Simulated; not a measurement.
# O2Ho2Se, a composed functional: a self-consistent calculation at fixed positions

Program: an electronic-structure code (development build), plane waves with its own PAW datasets. The cell is strained, with displaced atoms. It was generated, and needn't be a real material.

## Input

Lengths are in Å, energies in eV and positions fractional. Keys for the starting density, mixing and convergence are left out.

```yaml
crystal:
  lattice:
    - [3.766304, -0.053754, -0.033418]
    - [-1.929705, 3.309097, 0.098193]
    - [-0.059392, 0.167222, 6.735787]
  atoms:
    - { symbol: O, position: [0.325695, 0.662668, 0.62107] }
    - { symbol: O, position: [0.667326, 0.328494, 0.381682] }
    - { symbol: Ho, position: [0.341116, 0.667599, 0.292418] }
    - { symbol: Ho, position: [0.657312, 0.333646, 0.719005] }
    - { symbol: Se, position: [0.994289, 0.987576, 0.002925] }
kpoints:
  mp_grid: { grid: [6, 6, 3], shift: [0.0, 0.0, 0.0] }
magnetization:
  spin_polarized: false
scf:
  occupations: { method: fermi_dirac }
  lower_state_search: "off"
hamiltonian:
  pseudopotentials: { kind: paw }
  xc: { exchange: { slater: 0.25, rpbe: 0.75 }, correlation: pbe }
basis:
  ecutwfc: 420
```

## Result

- Free energy: -29081.0705 eV per cell, -5816.2141 eV per atom (its zero depends on the PAW datasets)
- Energy extrapolated to zero smearing: -29080.4599 eV per cell
- Valence electrons: 70
- k-points at the start of the run: 56
- Spin: not polarised

Electrons near each atom are the smooth valence density's integral over a sphere (radii in Å: O 0.95, Ho 1.40, Se 1.40). The spheres may overlap, only waves up to 11 Å⁻¹ are summed, and the values aren't ionic charges.

| Atom | Electrons |
|---|---|
| O 1 | 5.68 |
| O 2 | 5.68 |
| Ho 3 | 19.09 |
| Ho 4 | 19.06 |
| Se 5 | 15.16 |

Long-wave Fourier components of the smooth valence density, as its integral over the cell times exp(-iG·r), in electrons:

| h k l | d, Å | Re | Im |
|---|---|---|---|
| 0 0 1 | 6.729 | -2.22 | 0.11 |
| 0 0 2 | 3.364 | -13.7 | 1.44 |
| 1 -1 0 | 3.305 | -6.60 | -0.58 |
| 0 1 0 | 3.278 | -7.59 | 0.82 |
| 1 0 0 | 3.226 | -8.66 | 0.23 |
| 1 -1 -1 | 3.014 | -0.96 | -1.17 |
| 0 1 1 | 3.006 | 34.9 | -0.42 |
| 1 -1 1 | 2.921 | 34.8 | -1.32 |
| 1 0 1 | 2.921 | 0.84 | 0.87 |
| 1 0 -1 | 2.898 | 33.3 | 1.52 |
| 0 1 -1 | 2.892 | -0.20 | 0.72 |
| 0 1 2 | 2.408 | 16.9 | 0.35 |
| 1 -1 -2 | 2.405 | 20.7 | 1.34 |
| 1 0 2 | 2.340 | 21.4 | -1.31 |

This state isn't known to be the ground state.
